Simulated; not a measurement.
# SrN2, r2SCAN: a self-consistent calculation at fixed positions

Program: an electronic-structure code (development build), plane waves with its own PAW datasets. The cell matches entry 1534678 of the Crystallography Open Database, at 1.010 times its volume per atom.

## Input

Lengths are in Å, energies in eV and positions fractional. Keys for the starting density, mixing and convergence are left out.

```yaml
crystal:
  lattice:
    - [-1.9120656, 1.9120656, 3.15137945]
    - [1.9120656, -1.9120656, 3.15137945]
    - [1.9120656, 1.9120656, -3.15137945]
  atoms:
    - { symbol: Sr, position: [0.0, 0.0, 0.0] }
    - { symbol: "N", position: [0.4024, 0.4024, 0.0] }
    - { symbol: "N", position: [0.5976, 0.5976, 0.0] }
kpoints:
  mp_grid: { grid: [6, 6, 7], shift: [0.0, 0.0, 0.5] }
magnetization:
  spin_polarized: false
scf:
  occupations: { method: fermi_dirac }
  lower_state_search: "off"
hamiltonian:
  pseudopotentials: { kind: paw }
  xc: r2scan
basis:
  ecutwfc: 500
```

## Result

- Free energy: -4326.5986 eV per cell, -1442.1995 eV per atom (its zero depends on the PAW datasets)
- Energy extrapolated to zero smearing: -4326.5754 eV per cell
- Valence electrons: 20
- k-points at the start of the run: 76
- Spin: not polarised

Electrons near each atom are the smooth valence density's integral over a sphere (radii in Å: Sr 1.40, N 1.02). The spheres may overlap, only waves up to 11 Å⁻¹ are summed, and the values aren't ionic charges.

| Atom | Electrons |
|---|---|
| Sr 1 | 8.11 |
| N 2 | 5.38 |
| N 3 | 5.38 |

Long-wave Fourier components of the smooth valence density, as its integral over the cell times exp(-iG·r), in electrons:

| h k l | d, Å | Re | Im |
|---|---|---|---|
| 0 1 0 | 3.269 | -0.67 | 0.00 |
| 0 1 -1 | 3.269 | -0.67 | 0.00 |
| 1 0 0 | 3.269 | -0.67 | 0.00 |
| 1 0 -1 | 3.269 | -0.67 | 0.00 |
| 1 1 -1 | 3.151 | 6.84 | 0.00 |
| 0 0 1 | 2.704 | 10.2 | 0.00 |
| 1 -1 0 | 2.704 | 10.2 | 0.00 |
| 2 0 -1 | 2.052 | 3.82 | 0.00 |
| 0 2 -1 | 2.052 | 3.82 | 0.00 |
| 1 1 0 | 2.052 | 3.82 | 0.00 |
| 1 1 -2 | 2.052 | 3.82 | 0.00 |
| 1 -1 1 | 1.912 | 5.70 | 0.00 |
| 1 -1 -1 | 1.912 | 5.70 | 0.00 |
| 1 2 -2 | 1.841 | 2.93 | 0.00 |

This state isn't known to be the ground state.
